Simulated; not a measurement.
# ErSe, r2SCAN50: a self-consistent calculation at fixed positions

Program: an electronic-structure code (development build), plane waves with its own PAW datasets. The cell is a known structure type with other elements put in, at an estimated volume. It was generated, and needn't be a real material.

## Input

Lengths are in Å, energies in eV and positions fractional. Keys for the starting density, mixing and convergence are left out.

```yaml
crystal:
  lattice:
    - [0.0, 2.847855, 2.847855]
    - [2.847855, 0.0, 2.847855]
    - [2.847855, 2.847855, 0.0]
  atoms:
    - { symbol: Er, position: [0.0, 0.0, 0.0], spin: 3.0 }
    - { symbol: Se, position: [0.5, 0.5, 0.5] }
kpoints:
  mp_grid: { grid: [6, 6, 6], shift: [0, 0, 0] }
magnetization:
  spin_polarized: true
scf:
  occupations: { method: fermi_dirac }
hamiltonian:
  pseudopotentials: { kind: paw }
  xc: r2scan50
basis:
  ecutwfc: 500
```

## Result

- Free energy: -17572.4709 eV per cell, -8786.2354 eV per atom (its zero depends on the PAW datasets)
- Energy extrapolated to zero smearing: -17572.4697 eV per cell
- Valence electrons: 38
- k-points at the start of the run: 16
- Spin: collinear
- Total spin moment of the cell: about 3.0 μB

Electrons near each atom are the smooth valence density's integral over a sphere (radii in Å: Er 1.40, Se 1.40). The spheres may overlap, only waves up to 11 Å⁻¹ are summed, and the values aren't ionic charges. The spin moments are the program's own, from other spheres that don't overlap.

| Atom | Electrons | Spin moment, μB |
|---|---|---|
| Er 1 | 19.71 | 3.03 |
| Se 2 | 15.30 | -0.02 |

Long-wave Fourier components of the smooth valence density, as its integral over the cell times exp(-iG·r), in electrons:

| h k l | d, Å | Re | Im |
|---|---|---|---|
| 0 0 1 | 3.288 | 3.57 | 0.00 |
| 0 1 0 | 3.288 | 3.58 | 0.00 |
| 1 0 0 | 3.288 | 3.58 | 0.00 |
| 1 1 1 | 3.288 | 3.57 | 0.00 |
| 0 1 1 | 2.848 | 24.3 | 0.00 |
| 1 0 1 | 2.848 | 24.3 | 0.00 |
| 1 1 0 | 2.848 | 24.3 | 0.00 |
| 0 1 -1 | 2.014 | 18.0 | 0.00 |
| 1 0 -1 | 2.014 | 18.0 | 0.00 |
| 1 1 2 | 2.014 | 18.0 | 0.00 |
| 1 2 1 | 2.014 | 18.0 | 0.00 |
| 1 -1 0 | 2.014 | 18.0 | 0.00 |
| 2 1 1 | 2.014 | 18.0 | 0.00 |
| 0 1 2 | 1.717 | 1.75 | 0.00 |

This state isn't known to be the ground state. A hybrid can settle in a wrong state on a partly filled d or f shell, so these values are doubtful.
